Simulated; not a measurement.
# HoBr2Pt2, PBEsol: a self-consistent calculation at fixed positions

Program: an electronic-structure code (development build), plane waves with its own PAW datasets. The cell is a known structure type with other elements put in, at an estimated volume. It was generated, and needn't be a real material.

## Input

Lengths are in Å, energies in eV and positions fractional. Keys for the starting density, mixing and convergence are left out.

```yaml
crystal:
  lattice:
    - [0.0, 4.555536, 0.0]
    - [4.555536, 0.0, 0.0]
    - [2.277768, 2.277768, -5.3995]
  atoms:
    - { symbol: Ho, position: [0.0, 0.0, 0.0] }
    - { symbol: Br, position: [0.375, 0.375, 0.25] }
    - { symbol: Br, position: [0.625, 0.625, 0.75] }
    - { symbol: Pt, position: [0.75, 0.25, 0.5] }
    - { symbol: Pt, position: [0.25, 0.75, 0.5] }
kpoints:
  mp_grid: { grid: [4, 4, 4], shift: [0.0, 0.0, 0.5] }
magnetization:
  spin_polarized: false
scf:
  occupations: { method: fermi_dirac, width: 0.0147 }
  lower_state_search: "off"
hamiltonian:
  pseudopotentials: { kind: paw }
  xc: pbesol
basis:
  ecutwfc: 420
```

## Result

- Free energy: -41445.1351 eV per cell, -8289.0270 eV per atom (its zero depends on the PAW datasets)
- Energy extrapolated to zero smearing: -41445.1011 eV per cell
- Valence electrons: 71
- k-points at the start of the run: 11
- Spin: not polarised

Electrons near each atom are the smooth valence density's integral over a sphere (radii in Å: Ho 1.40, Br 1.40, Pt 1.40). The spheres may overlap, only waves up to 11 Å⁻¹ are summed, and the values aren't ionic charges.

| Atom | Electrons |
|---|---|
| Ho 1 | 18.79 |
| Br 2 | 6.20 |
| Br 3 | 6.20 |
| Pt 4 | 16.90 |
| Pt 5 | 16.90 |

Long-wave Fourier components of the smooth valence density, as its integral over the cell times exp(-iG·r), in electrons:

| h k l | d, Å | Re | Im |
|---|---|---|---|
| 0 0 1 | 5.399 | -12.9 | 0.00 |
| 0 1 0 | 4.197 | 10.1 | 0.00 |
| 0 1 1 | 4.197 | 10.1 | 0.00 |
| 1 0 0 | 4.197 | 10.1 | 0.00 |
| 1 0 1 | 4.197 | 10.1 | 0.00 |
| 1 1 1 | 3.221 | -2.70 | 0.00 |
| 1 -1 0 | 3.221 | -2.70 | 0.00 |
| 0 1 2 | 2.824 | 16.4 | 0.00 |
| 0 1 -1 | 2.824 | 16.4 | 0.00 |
| 1 0 2 | 2.824 | 16.4 | 0.00 |
| 1 0 -1 | 2.824 | 16.4 | 0.00 |
| 1 1 0 | 2.766 | 33.0 | 0.00 |
| 1 1 2 | 2.766 | 33.0 | 0.00 |
| 1 -1 1 | 2.766 | 33.0 | 0.00 |

This state isn't known to be the ground state.
